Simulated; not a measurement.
# IrLiGa2, PBE: a self-consistent calculation at fixed positions

Program: an electronic-structure code (development build), plane waves with its own PAW datasets. The cell is disordered. It was generated, and needn't be a real material.

## Input

Lengths are in Å, energies in eV and positions fractional. Keys for the starting density, mixing and convergence are left out.

```yaml
crystal:
  lattice:
    - [4.576542, 0.13306, 0.39904]
    - [0.032141, 3.266557, 0.587384]
    - [-0.413919, -0.228043, 3.69981]
  atoms:
    - { symbol: Ir, position: [0.822615, 0.565286, 0.023977] }
    - { symbol: Li, position: [0.23033, 0.544328, 0.494763] }
    - { symbol: Ga, position: [0.634574, 0.023215, 0.460799] }
    - { symbol: Ga, position: [0.318239, 0.980894, 0.95493] }
kpoints:
  mp_grid: { grid: [4, 6, 5], shift: [0.0, 0.0, 0.5] }
magnetization:
  spin_polarized: false
scf:
  occupations: { method: fermi_dirac, width: 0.0177 }
  lower_state_search: "off"
hamiltonian:
  pseudopotentials: { kind: paw }
  xc: pbe
basis:
  ecutwfc: 420
```

## Result

- Free energy: -19705.9961 eV per cell, -4926.4990 eV per atom (its zero depends on the PAW datasets)
- Energy extrapolated to zero smearing: -19705.9954 eV per cell
- Valence electrons: 46
- k-points at the start of the run: 62
- Spin: not polarised

Electrons near each atom are the smooth valence density's integral over a sphere (radii in Å: Ir 1.40, Li 1.40, Ga 1.40). The spheres may overlap, only waves up to 11 Å⁻¹ are summed, and the values aren't ionic charges.

| Atom | Electrons |
|---|---|
| Ir 1 | 16.00 |
| Li 2 | 3.36 |
| Ga 3 | 12.54 |
| Ga 4 | 12.29 |

Long-wave Fourier components of the smooth valence density, as its integral over the cell times exp(-iG·r), in electrons:

| h k l | d, Å | Re | Im |
|---|---|---|---|
| 1 0 0 | 4.587 | -5.53 | 7.94 |
| 0 0 1 | 3.704 | 9.46 | -1.52 |
| 0 1 0 | 3.292 | 6.99 | 4.69 |
| 1 0 -1 | 2.928 | 1.00 | -3.57 |
| 1 0 1 | 2.837 | 11.1 | -4.13 |
| 1 1 0 | 2.750 | -14.1 | -5.13 |
| 0 1 1 | 2.616 | -6.20 | 6.64 |
| 1 -1 0 | 2.605 | -11.8 | -8.71 |
| 0 1 -1 | 2.330 | -5.04 | 3.10 |
| 1 1 1 | 2.294 | -0.76 | -18.2 |
| 2 0 0 | 2.293 | -11.8 | 3.39 |
| 1 -1 -1 | 2.251 | 0.17 | -19.5 |
| 1 1 -1 | 2.130 | -6.08 | -19.1 |
| 1 -1 1 | 2.028 | 3.96 | -16.8 |

This state isn't known to be the ground state.
